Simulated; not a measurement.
# V2O2, PBE +U: a self-consistent calculation at fixed positions

Program: an electronic-structure code (development build), plane waves with its own PAW datasets. The cell is a known structure type with other elements put in, at an estimated volume. It was generated, and needn't be a real material.

## Input

Lengths are in Å, energies in eV and positions fractional. Keys for the starting density, mixing and convergence are left out.

```yaml
crystal:
  lattice:
    - [4.42990202, 2.21495101, 2.21495101]
    - [2.21495101, 4.42990202, 2.21495101]
    - [2.21495101, 2.21495101, 4.42990202]
  atoms:
    - { symbol: V, position: [0.0, 0.0, 0.0], spin: 3.0 }
    - { symbol: V, position: [0.5, 0.5, 0.5], spin: -3.0 }
    - { symbol: O, position: [0.25, 0.25, 0.25] }
    - { symbol: O, position: [0.75, 0.75, 0.75] }
kpoints:
  mp_grid: { grid: [7, 7, 7], shift: [0.0, 0.0, 0.0] }
magnetization:
  spin_polarized: true
scf:
  occupations: { method: fermi_dirac }
hamiltonian:
  pseudopotentials: { kind: paw }
  xc: pbe
  hubbard:
    projectors: all-electron-ortho-atomic
    sites: [{ species: V, l: d, u_eff: 2.35 }]
basis:
  ecutwfc: 420
```

## Result

- Free energy: -6959.0142 eV per cell, -1739.7535 eV per atom (its zero depends on the PAW datasets)
- Energy extrapolated to zero smearing: -6959.0141 eV per cell
- Valence electrons: 38
- k-points at the start of the run: 44
- Spin: collinear
- Total spin moment of the cell: about 0.0 μB

Electrons near each atom are the smooth valence density's integral over a sphere (radii in Å: V 1.40, O 0.95). The spheres may overlap, only waves up to 11 Å⁻¹ are summed, and the values aren't ionic charges. The spin moments are the program's own, from other spheres that don't overlap.

| Atom | Electrons | Spin moment, μB |
|---|---|---|
| V 1 | 12.15 | 2.27 |
| V 2 | 12.15 | -2.27 |
| O 3 | 5.71 | 0.00 |
| O 4 | 5.71 | 0.00 |

Long-wave Fourier components of the smooth valence density, as its integral over the cell times exp(-iG·r), in electrons:

| h k l | d, Å | Re | Im |
|---|---|---|---|
| 0 1 1 | 2.558 | 6.90 | 0.00 |
| 1 0 1 | 2.558 | 6.90 | 0.00 |
| 1 1 0 | 2.558 | 6.90 | 0.00 |
| 2 2 2 | 2.558 | 6.91 | 0.00 |
| 1 2 1 | 2.215 | 19.9 | 0.00 |
| 1 1 2 | 2.215 | 19.9 | 0.00 |
| 2 1 1 | 2.215 | 19.9 | 0.00 |
| 1 -1 0 | 1.566 | 12.2 | 0.00 |
| 2 3 3 | 1.566 | 12.2 | 0.00 |
| 3 2 3 | 1.566 | 12.2 | 0.00 |
| 3 3 2 | 1.566 | 12.2 | 0.00 |
| 0 1 -1 | 1.566 | 12.2 | 0.00 |
| 1 0 -1 | 1.566 | 12.2 | 0.00 |
| 0 0 2 | 1.336 | 3.28 | 0.00 |

This state isn't known to be the ground state.
